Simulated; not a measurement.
# Ba2F2Zn2Sn2, PBE0: a self-consistent calculation at fixed positions

Program: an electronic-structure code (development build), plane waves with its own PAW datasets. The cell is a known structure type with other elements put in, at an estimated volume. It was generated, and needn't be a real material.

## Input

Lengths are in Å, energies in eV and positions fractional. Keys for the starting density, mixing and convergence are left out.

```yaml
crystal:
  lattice:
    - [4.24466, 0.0, 0.0]
    - [0.0, 4.24466, 0.0]
    - [0.0, 0.0, 9.487754]
  atoms:
    - { symbol: Ba, position: [0.25, 0.25, 0.3424] }
    - { symbol: Ba, position: [0.75, 0.75, 0.6576] }
    - { symbol: F, position: [0.25, 0.75, 0.5] }
    - { symbol: F, position: [0.75, 0.25, 0.5] }
    - { symbol: Zn, position: [0.25, 0.75, 0.0] }
    - { symbol: Zn, position: [0.75, 0.25, 0.0] }
    - { symbol: Sn, position: [0.75, 0.75, 0.1642] }
    - { symbol: Sn, position: [0.25, 0.25, 0.8358] }
kpoints:
  mp_grid: { grid: [3, 3, 1], shift: [0, 0, 0] }
magnetization:
  spin_polarized: false
scf:
  occupations: { method: fermi_dirac }
hamiltonian:
  pseudopotentials: { kind: paw }
  xc: pbe0
basis:
  ecutwfc: 420
```

## Result

The hybrid ran on the mesh above. Its free energy and density were then corrected to a 4×4×2 mesh, by adding the change that a PBE run showed between the two meshes.

- Free energy: -32223.2798 eV per cell, -4027.9100 eV per atom (its zero depends on the PAW datasets)
- Valence electrons: 86
- k-points at the start of the run: 3
- Spin: not polarised

Electrons near each atom are the smooth valence density's integral over a sphere (radii in Å: Ba 1.40, F 0.96, Zn 1.40, Sn 1.40). The spheres may overlap, only waves up to 11 Å⁻¹ are summed, and the values aren't ionic charges.

| Atom | Electrons |
|---|---|
| Ba 1 | 7.40 |
| Ba 2 | 7.40 |
| F 3 | 6.76 |
| F 4 | 6.76 |
| Zn 5 | 11.41 |
| Zn 6 | 11.41 |
| Sn 7 | 12.49 |
| Sn 8 | 12.49 |

Long-wave Fourier components of the smooth valence density, as its integral over the cell times exp(-iG·r), in electrons:

| h k l | d, Å | Re | Im |
|---|---|---|---|
| 0 0 1 | 9.488 | 13.1 | 0.00 |
| 0 0 2 | 4.744 | 17.9 | 0.00 |
| 0 1 1 | 3.875 | 8.61 | 0.00 |
| 0 1 -1 | 3.875 | -8.61 | 0.00 |
| 1 0 1 | 3.875 | 8.61 | 0.00 |
| 1 0 -1 | 3.875 | -8.61 | 0.00 |
| 0 1 2 | 3.163 | 21.9 | 0.00 |
| 0 1 -2 | 3.163 | -21.9 | 0.00 |
| 1 0 2 | 3.163 | 21.9 | 0.00 |
| 1 0 -2 | 3.163 | -21.9 | 0.00 |
| 0 0 3 | 3.163 | -3.72 | 0.00 |
| 1 1 0 | 3.001 | 4.81 | 0.00 |
| 1 -1 0 | 3.001 | -4.81 | 0.00 |
| 1 1 1 | 2.862 | 1.05 | 0.00 |

This state isn't known to be the ground state.
